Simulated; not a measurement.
# Na3Au3Sb2, r2SCAN with spin-orbit coupling: a self-consistent calculation at fixed positions

Program: an electronic-structure code (development build), plane waves with its own PAW datasets. The cell is a known structure type with other elements put in, at an estimated volume. It was generated, and needn't be a real material.

## Input

Lengths are in Å, energies in eV and positions fractional. Keys for the starting density, mixing and convergence are left out.

```yaml
crystal:
  lattice:
    - [5.75228, 0.0, 0.0]
    - [-2.87614, 4.981625, 0.0]
    - [-2.87614, 1.660542, 6.65747]
  atoms:
    - { symbol: Na, position: [0.5, 0.5, 0.5] }
    - { symbol: Au, position: [0.5, 0.0, 0.0] }
    - { symbol: Au, position: [0.0, 0.5, 0.0] }
    - { symbol: Au, position: [0.5, 0.5, 0.0] }
    - { symbol: Sb, position: [0.2423, 0.7577, 0.7269] }
    - { symbol: Sb, position: [0.7577, 0.2423, 0.2731] }
    - { symbol: Na, position: [0.0807, 0.9193, 0.2421] }
    - { symbol: Na, position: [0.9193, 0.0807, 0.7579] }
kpoints:
  mp_grid: { grid: [4, 4, 3], shift: [0.0, 0.0, 0.5] }
magnetization:
  noncollinear: true
  spin_orbit: true
scf:
  occupations: { method: cold, width: 0.2481 }
hamiltonian:
  pseudopotentials: { kind: paw_fr }
  xc: r2scan
basis:
  ecutwfc: 500
```

## Result

- Free energy: -56859.7354 eV per cell, -7107.4669 eV per atom (its zero depends on the PAW datasets)
- Energy extrapolated to zero smearing: -56859.7395 eV per cell
- Valence electrons: 114
- k-points at the start of the run: 17
- Spin: spinor wavefunctions, with every site's spin moment under 0.01 μB

Electrons near each atom are the smooth valence density's integral over a sphere (radii in Å: Na 1.40, Au 1.40, Sb 1.40). The spheres may overlap, only waves up to 11 Å⁻¹ are summed, and the values aren't ionic charges.

| Atom | Electrons |
|---|---|
| Na 1 | 8.13 |
| Au 2 | 18.14 |
| Au 3 | 18.14 |
| Au 4 | 18.14 |
| Sb 5 | 13.55 |
| Sb 6 | 13.55 |
| Na 7 | 8.24 |
| Na 8 | 8.24 |

Long-wave Fourier components of the smooth valence density, as its integral over the cell times exp(-iG·r), in electrons:

| h k l | d, Å | Re | Im |
|---|---|---|---|
| 0 0 1 | 6.657 | 40.1 | 0.00 |
| 0 1 0 | 4.833 | -8.63 | 0.00 |
| 1 0 0 | 4.833 | -8.63 | 0.00 |
| 1 -1 -1 | 4.833 | -8.63 | 0.00 |
| 0 1 1 | 4.458 | -22.6 | 0.00 |
| 1 0 -1 | 4.458 | -22.6 | 0.00 |
| 1 -1 0 | 4.458 | -22.6 | 0.00 |
| 0 1 -1 | 3.527 | 7.24 | 0.00 |
| 1 0 1 | 3.527 | 7.24 | 0.00 |
| 1 -1 -2 | 3.527 | 7.24 | 0.00 |
| 0 0 2 | 3.329 | 12.8 | 0.00 |
| 0 1 2 | 3.116 | -25.3 | 0.00 |
| 1 0 -2 | 3.116 | -25.3 | 0.00 |
| 1 -1 1 | 3.116 | -25.3 | 0.00 |

This state isn't known to be the ground state.
